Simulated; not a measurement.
# I12Ga4, r2SCAN: a self-consistent calculation at fixed positions

Program: an electronic-structure code (development build), plane waves with its own PAW datasets. The cell matches entry 8103999 of the Crystallography Open Database, at 0.995 times its volume per atom.

## Input

Lengths are in Å, energies in eV and positions fractional. Keys for the starting density, mixing and convergence are left out.

```yaml
crystal:
  lattice:
    - [9.56784879, 0.0, 0.0]
    - [0.0, 6.07374708, 0.0]
    - [-3.60909759, 0.0, 11.25452157]
  atoms:
    - { symbol: I, position: [0.33231, 0.24894, 0.21238] }
    - { symbol: I, position: [0.66769, 0.74894, 0.28762] }
    - { symbol: I, position: [0.66769, 0.75106, 0.78762] }
    - { symbol: I, position: [0.33231, 0.25106, 0.71238] }
    - { symbol: I, position: [0.33029, 0.74521, 0.95125] }
    - { symbol: I, position: [0.66971, 0.24521, 0.54875] }
    - { symbol: I, position: [0.66971, 0.25479, 0.04875] }
    - { symbol: I, position: [0.33029, 0.75479, 0.45125] }
    - { symbol: I, position: [0.00099, 0.22956, 0.88136] }
    - { symbol: I, position: [0.99901, 0.72956, 0.61864] }
    - { symbol: I, position: [0.99901, 0.77044, 0.11864] }
    - { symbol: I, position: [0.00099, 0.27044, 0.38136] }
    - { symbol: Ga, position: [0.19793, 0.99784, 0.04907] }
    - { symbol: Ga, position: [0.80207, 0.49784, 0.45093] }
    - { symbol: Ga, position: [0.80207, 0.00216, 0.95093] }
    - { symbol: Ga, position: [0.19793, 0.50216, 0.54907] }
kpoints:
  mp_grid: { grid: [2, 3, 2], shift: [0.5, 0.5, 0.0] }
magnetization:
  spin_polarized: false
scf:
  occupations: { method: methfessel_paxton, width: 0.0354 }
  lower_state_search: "off"
hamiltonian:
  pseudopotentials: { kind: paw }
  xc: r2scan
basis:
  ecutwfc: 500
```

## Result

- Free energy: -105506.4690 eV per cell, -6594.1543 eV per atom (its zero depends on the PAW datasets)
- Energy extrapolated to zero smearing: -105506.4690 eV per cell
- Valence electrons: 256
- k-points at the start of the run: 4
- Spin: not polarised

Electrons near each atom are the smooth valence density's integral over a sphere (radii in Å: I 1.40, Ga 1.40). The spheres may overlap, only waves up to 11 Å⁻¹ are summed, and the values aren't ionic charges.

| Atom | Electrons |
|---|---|
| I 1 | 15.11 |
| I 2 | 15.11 |
| I 3 | 15.11 |
| I 4 | 15.11 |
| I 5 | 15.11 |
| I 6 | 15.11 |
| I 7 | 15.11 |
| I 8 | 15.11 |
| I 9 | 15.10 |
| I 10 | 15.10 |
| I 11 | 15.10 |
| I 12 | 15.10 |
| Ga 13 | 12.04 |
| Ga 14 | 12.04 |
| Ga 15 | 12.04 |
| Ga 16 | 12.04 |

Long-wave Fourier components of the smooth valence density, as its integral over the cell times exp(-iG·r), in electrons:

| h k l | d, Å | Re | Im |
|---|---|---|---|
| 1 0 0 | 9.111 | 17.0 | 0.00 |
| 0 0 2 | 5.627 | 37.4 | 0.00 |
| 1 0 -2 | 5.615 | 37.3 | 0.00 |
| 0 1 1 | 5.345 | 46.3 | 0.00 |
| 0 1 -1 | 5.345 | 46.3 | 0.00 |
| 1 1 0 | 5.054 | 0.55 | 0.00 |
| 1 -1 0 | 5.054 | -0.55 | 0.00 |
| 1 1 -1 | 4.933 | 32.4 | 0.00 |
| 1 -1 -1 | 4.933 | 32.4 | 0.00 |
| 2 0 0 | 4.555 | -36.5 | 0.00 |
| 1 1 1 | 4.343 | 5.60 | 0.00 |
| 1 -1 1 | 4.343 | 5.60 | 0.00 |
| 1 0 2 | 4.243 | 0.15 | 0.00 |
| 2 0 -2 | 4.228 | -3.14 | 0.00 |

This state isn't known to be the ground state.
